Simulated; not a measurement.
# Pb2Ni2F12, PBE +U: a self-consistent calculation at fixed positions

Program: an electronic-structure code (development build), plane waves with its own PAW datasets. The cell matches entry 1527520 of the Crystallography Open Database, at 1.022 times its volume per atom.

## Input

Lengths are in Å, energies in eV and positions fractional. Keys for the starting density, mixing and convergence are left out.

```yaml
crystal:
  lattice:
    - [2.62380845, 1.51485908, 4.70036399]
    - [-5.2476169, 3.02971817, 9.40072798]
    - [0.0, -3.02970809, 4.70036399]
  atoms:
    - { symbol: Pb, position: [0.5, 0.25, 0.5] }
    - { symbol: Pb, position: [0.5, 0.75, 0.5] }
    - { symbol: Ni, position: [0.0, 0.0, 0.0], spin: 2.0 }
    - { symbol: Ni, position: [0.0, 0.5, 0.0], spin: -2.0 }
    - { symbol: F, position: [0.239, 0.3095, 0.902] }
    - { symbol: F, position: [0.239, 0.8095, 0.902] }
    - { symbol: F, position: [0.902, 0.1195, 0.619] }
    - { symbol: F, position: [0.902, 0.6195, 0.619] }
    - { symbol: F, position: [0.619, 0.451, 0.239] }
    - { symbol: F, position: [0.619, 0.951, 0.239] }
    - { symbol: F, position: [0.761, 0.1905, 0.098] }
    - { symbol: F, position: [0.761, 0.6905, 0.098] }
    - { symbol: F, position: [0.098, 0.3805, 0.381] }
    - { symbol: F, position: [0.098, 0.8805, 0.381] }
    - { symbol: F, position: [0.381, 0.049, 0.761] }
    - { symbol: F, position: [0.381, 0.549, 0.761] }
kpoints:
  mp_grid: { grid: [4, 2, 4], shift: [0.0, 0.0, 0.0] }
magnetization:
  spin_polarized: true
scf:
  occupations: { method: fermi_dirac, width: 0.0473 }
hamiltonian:
  pseudopotentials: { kind: paw }
  xc: pbe
  hubbard:
    projectors: all-electron-ortho-atomic
    sites: [{ species: Ni, l: d, u_eff: 2.3 }]
basis:
  ecutwfc: 420
```

## Result

- Free energy: -45187.8014 eV per cell, -2824.2376 eV per atom (its zero depends on the PAW datasets)
- Energy extrapolated to zero smearing: -45187.8014 eV per cell
- Valence electrons: 148
- k-points at the start of the run: 20
- Spin: collinear
- Total spin moment of the cell: about 0.0 μB

Electrons near each atom are the smooth valence density's integral over a sphere (radii in Å: Pb 1.40, Ni 1.38, F 0.96). The spheres may overlap, only waves up to 11 Å⁻¹ are summed, and the values aren't ionic charges. The spin moments are the program's own, from other spheres that don't overlap.

| Atom | Electrons | Spin moment, μB |
|---|---|---|
| Pb 1 | 12.02 | 0.00 |
| Pb 2 | 12.02 | 0.00 |
| Ni 3 | 17.70 | 1.66 |
| Ni 4 | 17.70 | -1.66 |
| F 5 | 6.68 | -0.03 |
| F 6 | 6.68 | 0.03 |
| F 7 | 6.68 | 0.03 |
| F 8 | 6.68 | -0.03 |
| F 9 | 6.68 | -0.03 |
| F 10 | 6.68 | 0.03 |
| F 11 | 6.68 | 0.03 |
| F 12 | 6.68 | -0.03 |
| F 13 | 6.68 | -0.03 |
| F 14 | 6.68 | 0.03 |
| F 15 | 6.68 | 0.03 |
| F 16 | 6.68 | -0.03 |

Long-wave Fourier components of the smooth valence density, as its integral over the cell times exp(-iG·r), in electrons:

| h k l | d, Å | Re | Im |
|---|---|---|---|
| 1 2 1 | 4.700 | 15.6 | 0.00 |
| 0 2 0 | 4.325 | 14.8 | 0.00 |
| 1 0 0 | 4.325 | 14.8 | 0.00 |
| 0 0 1 | 4.325 | 14.8 | 0.00 |
| 1 2 0 | 3.820 | 53.5 | 0.00 |
| 1 0 1 | 3.820 | 53.5 | 0.00 |
| 0 2 1 | 3.820 | 53.5 | 0.00 |
| 1 4 1 | 2.785 | 34.2 | 0.00 |
| 2 2 1 | 2.785 | 34.2 | 0.00 |
| 1 2 2 | 2.785 | 34.2 | 0.00 |
| 1 -2 0 | 2.624 | 8.69 | 0.00 |
| 0 2 -1 | 2.624 | 8.69 | 0.00 |
| 1 0 -1 | 2.624 | 8.69 | 0.00 |
| 2 4 1 | 2.396 | 10.0 | 0.00 |

This state isn't known to be the ground state.
